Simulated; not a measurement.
# Y4Pd8Si8, PBE: a self-consistent calculation at fixed positions

Program: an electronic-structure code (development build), plane waves with its own PAW datasets. The cell is a slab in vacuum. It was generated, and needn't be a real material.

## Input

Lengths are in Å, energies in eV and positions fractional. Keys for the starting density, mixing and convergence are left out.

```yaml
crystal:
  lattice:
    - [4.133399, 0.0, 0.0]
    - [1.82014, -5.316593, 0.0]
    - [0.0, 0.0, 28.054107]
  atoms:
    - { symbol: "Y", position: [0.982786, 0.048762, 0.021275] }
    - { symbol: "Y", position: [0.790918, 0.357295, 0.156597] }
    - { symbol: "Y", position: [0.601525, 0.705375, 0.295323] }
    - { symbol: "Y", position: [0.409744, 0.013373, 0.434351] }
    - { symbol: Pd, position: [0.695745, 0.620663, 0.052073] }
    - { symbol: Pd, position: [0.506863, 0.934649, 0.191671] }
    - { symbol: Pd, position: [0.315352, 0.269009, 0.327687] }
    - { symbol: Pd, position: [0.127943, 0.597001, 0.470339] }
    - { symbol: Pd, position: [0.085924, 0.791799, 0.120175] }
    - { symbol: Pd, position: [0.911618, 0.106076, 0.259935] }
    - { symbol: Pd, position: [0.722291, 0.45246, 0.401805] }
    - { symbol: Pd, position: [0.549534, 0.767712, 0.540388] }
    - { symbol: Si, position: [0.273332, 0.421337, 0.068936] }
    - { symbol: Si, position: [0.090196, 0.746651, 0.207366] }
    - { symbol: Si, position: [0.93477, 0.084407, 0.348888] }
    - { symbol: Si, position: [0.734135, 0.385211, 0.488222] }
    - { symbol: Si, position: [0.489625, 0.990614, 0.102503] }
    - { symbol: Si, position: [0.289651, 0.330593, 0.245479] }
    - { symbol: Si, position: [0.135042, 0.656784, 0.383057] }
    - { symbol: Si, position: [0.926738, 0.984165, 0.520672] }
kpoints:
  mp_grid: { grid: [5, 4, 1], shift: [0.0, 0.0, 0.0] }
magnetization:
  spin_polarized: false
scf:
  occupations: { method: fermi_dirac }
  lower_state_search: "off"
hamiltonian:
  pseudopotentials: { kind: paw }
  xc: pbe
basis:
  ecutwfc: 420
```

## Result

- Free energy: -76277.5204 eV per cell, -3813.8760 eV per atom (its zero depends on the PAW datasets)
- Energy extrapolated to zero smearing: -76277.3298 eV per cell
- Valence electrons: 220
- k-points at the start of the run: 11
- Spin: not polarised

Electrons near each atom are the smooth valence density's integral over a sphere (radii in Å: Y 1.40, Pd 1.40, Si 1.40). The spheres may overlap, only waves up to 11 Å⁻¹ are summed, and the values aren't ionic charges.

| Atom | Electrons |
|---|---|
| Y 1 | 8.76 |
| Y 2 | 8.79 |
| Y 3 | 8.81 |
| Y 4 | 8.81 |
| Pd 5 | 17.51 |
| Pd 6 | 17.61 |
| Pd 7 | 17.67 |
| Pd 8 | 17.54 |
| Pd 9 | 17.65 |
| Pd 10 | 17.62 |
| Pd 11 | 17.60 |
| Pd 12 | 17.29 |
| Si 13 | 3.61 |
| Si 14 | 3.81 |
| Si 15 | 3.77 |
| Si 16 | 3.65 |
| Si 17 | 3.73 |
| Si 18 | 3.71 |
| Si 19 | 3.65 |
| Si 20 | 3.47 |

Long-wave Fourier components of the smooth valence density, as its integral over the cell times exp(-iG·r), in electrons:

| h k l | d, Å | Re | Im |
|---|---|---|---|
| 0 0 1 | 28.054 | -24.1 | -120 |
| 0 0 2 | 14.027 | 19.6 | -9.77 |
| 0 0 3 | 9.351 | -19.4 | -27.5 |
| 0 0 4 | 7.013 | 13.7 | -14.6 |
| 0 0 5 | 5.611 | -11.6 | -10.3 |
| 0 1 0 | 5.317 | 0.41 | 23.5 |
| 0 1 1 | 5.224 | 10.3 | -5.24 |
| 0 1 -1 | 5.224 | 23.9 | 12.9 |
| 0 1 2 | 4.971 | 8.67 | 14.6 |
| 0 1 -2 | 4.971 | -64.8 | 53.3 |
| 0 0 6 | 4.676 | 2.16 | -9.24 |
| 0 1 3 | 4.622 | 1.96 | -0.82 |
| 0 1 -3 | 4.622 | -18.6 | -69.4 |
| 0 1 4 | 4.237 | 20.1 | 8.60 |

This state isn't known to be the ground state.
